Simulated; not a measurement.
# Si2Pu, r2SCAN: a self-consistent calculation at fixed positions

Program: an electronic-structure code (development build), plane waves with its own PAW datasets. The cell is a known structure type with other elements put in, at an estimated volume. It was generated, and needn't be a real material.

## Input

Lengths are in Å, energies in eV and positions fractional. Keys for the starting density, mixing and convergence are left out.

```yaml
crystal:
  lattice:
    - [0.0, 3.028116, 3.028116]
    - [3.028116, 0.0, 3.028116]
    - [3.028116, 3.028116, 0.0]
  atoms:
    - { symbol: Si, position: [0.25, 0.25, 0.25] }
    - { symbol: Si, position: [0.75, 0.75, 0.75] }
    - { symbol: Pu, position: [0.0, 0.0, 0.0] }
kpoints:
  mp_grid: { grid: [5, 5, 5], shift: [0.0, 0.0, 0.0] }
magnetization:
  spin_polarized: false
scf:
  occupations: { method: fermi_dirac, width: 0.0678 }
  lower_state_search: standard
hamiltonian:
  pseudopotentials: { kind: paw }
  xc: r2scan
basis:
  ecutwfc: 500
```

## Result

- Free energy: -16353.9668 eV per cell, -5451.3223 eV per atom (its zero depends on the PAW datasets)
- Energy extrapolated to zero smearing: -16353.9304 eV per cell
- Valence electrons: 24
- k-points at the start of the run: 63 (the crystal's symmetry wasn't imposed)
- Spin: not polarised

Electrons near each atom are the smooth valence density's integral over a sphere (radii in Å: Si 1.40, Pu 1.40). The spheres may overlap, only waves up to 11 Å⁻¹ are summed, and the values aren't ionic charges.

| Atom | Electrons |
|---|---|
| Si 1 | 3.65 |
| Si 2 | 3.65 |
| Pu 3 | 13.77 |

Long-wave Fourier components of the smooth valence density, as the integral over the cell of the density times exp(-iG·r), in electrons:

| h k l | d, Å | Re | Im |
|---|---|---|---|
| 0 0 1 | 3.497 | 8.85 | 0.00 |
| 0 1 0 | 3.497 | 8.85 | 0.00 |
| 1 0 0 | 3.497 | 8.85 | 0.00 |
| 1 1 1 | 3.497 | 8.85 | 0.00 |
| 0 1 1 | 3.028 | 5.25 | 0.00 |
| 1 0 1 | 3.028 | 5.25 | 0.00 |
| 1 1 0 | 3.028 | 5.25 | 0.00 |
| 0 1 -1 | 2.141 | 4.29 | 0.00 |
| 1 0 -1 | 2.141 | 4.29 | 0.00 |
| 1 1 2 | 2.141 | 4.28 | 0.00 |
| 1 -1 0 | 2.141 | 4.28 | 0.00 |
| 1 2 1 | 2.141 | 4.29 | 0.00 |
| 2 1 1 | 2.141 | 4.29 | 0.00 |
| 0 1 2 | 1.826 | 2.49 | 0.00 |

This state isn't known to be the ground state.
